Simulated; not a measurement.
# CRh2Si2Lu, PBE: a self-consistent calculation at fixed positions

Program: an electronic-structure code (development build), plane waves with its own PAW datasets. The cell is a known structure type with other elements put in, at an estimated volume. It was generated, and needn't be a real material.

## Input

Lengths are in Å, energies in eV and positions fractional. Keys for the starting density, mixing and convergence are left out.

```yaml
crystal:
  lattice:
    - [0.0, 4.045552, 0.0]
    - [4.045552, 0.0, 0.0]
    - [2.022776, 2.022776, -5.356172]
  atoms:
    - { symbol: C, position: [0.0, 0.0, 0.0] }
    - { symbol: Rh, position: [0.75, 0.25, 0.5] }
    - { symbol: Rh, position: [0.25, 0.75, 0.5] }
    - { symbol: Si, position: [0.14772, 0.14772, 0.70456] }
    - { symbol: Si, position: [0.85228, 0.85228, 0.29544] }
    - { symbol: Lu, position: [0.5, 0.5, 0.0] }
kpoints:
  mp_grid: { grid: [5, 5, 4], shift: [0.0, 0.0, 0.5] }
magnetization:
  spin_polarized: false
scf:
  occupations: { method: fermi_dirac }
  lower_state_search: "off"
hamiltonian:
  pseudopotentials: { kind: paw }
  xc: pbe
basis:
  ecutwfc: 420
```

## Result

- Free energy: -29062.8727 eV per cell, -4843.8121 eV per atom (its zero depends on the PAW datasets)
- Energy extrapolated to zero smearing: -29062.8388 eV per cell
- Valence electrons: 71
- k-points at the start of the run: 30
- Spin: not polarised

Electrons near each atom are the smooth valence density's integral over a sphere (radii in Å: C 1.06, Rh 1.40, Si 1.40, Lu 1.40). The spheres may overlap, only waves up to 11 Å⁻¹ are summed, and the values aren't ionic charges.

| Atom | Electrons |
|---|---|
| C 1 | 4.39 |
| Rh 2 | 16.78 |
| Rh 3 | 16.78 |
| Si 4 | 5.07 |
| Si 5 | 5.07 |
| Lu 6 | 22.66 |

Long-wave Fourier components of the smooth valence density, as its integral over the cell times exp(-iG·r), in electrons:

| h k l | d, Å | Re | Im |
|---|---|---|---|
| 0 0 1 | 5.356 | -5.64 | 0.00 |
| 0 1 0 | 3.785 | -14.0 | 0.00 |
| 0 1 1 | 3.785 | -14.0 | 0.00 |
| 1 0 0 | 3.785 | -14.0 | 0.00 |
| 1 0 1 | 3.785 | -14.0 | 0.00 |
| 1 1 1 | 2.861 | 0.40 | 0.00 |
| 1 -1 0 | 2.861 | 0.40 | 0.00 |
| 0 0 2 | 2.678 | 36.1 | 0.00 |
| 0 1 2 | 2.677 | -15.1 | 0.00 |
| 0 1 -1 | 2.677 | -15.1 | 0.00 |
| 1 0 2 | 2.677 | -15.1 | 0.00 |
| 1 0 -1 | 2.677 | -15.1 | 0.00 |
| 1 1 0 | 2.523 | 35.2 | 0.00 |
| 1 1 2 | 2.523 | 35.2 | 0.00 |

This state isn't known to be the ground state.
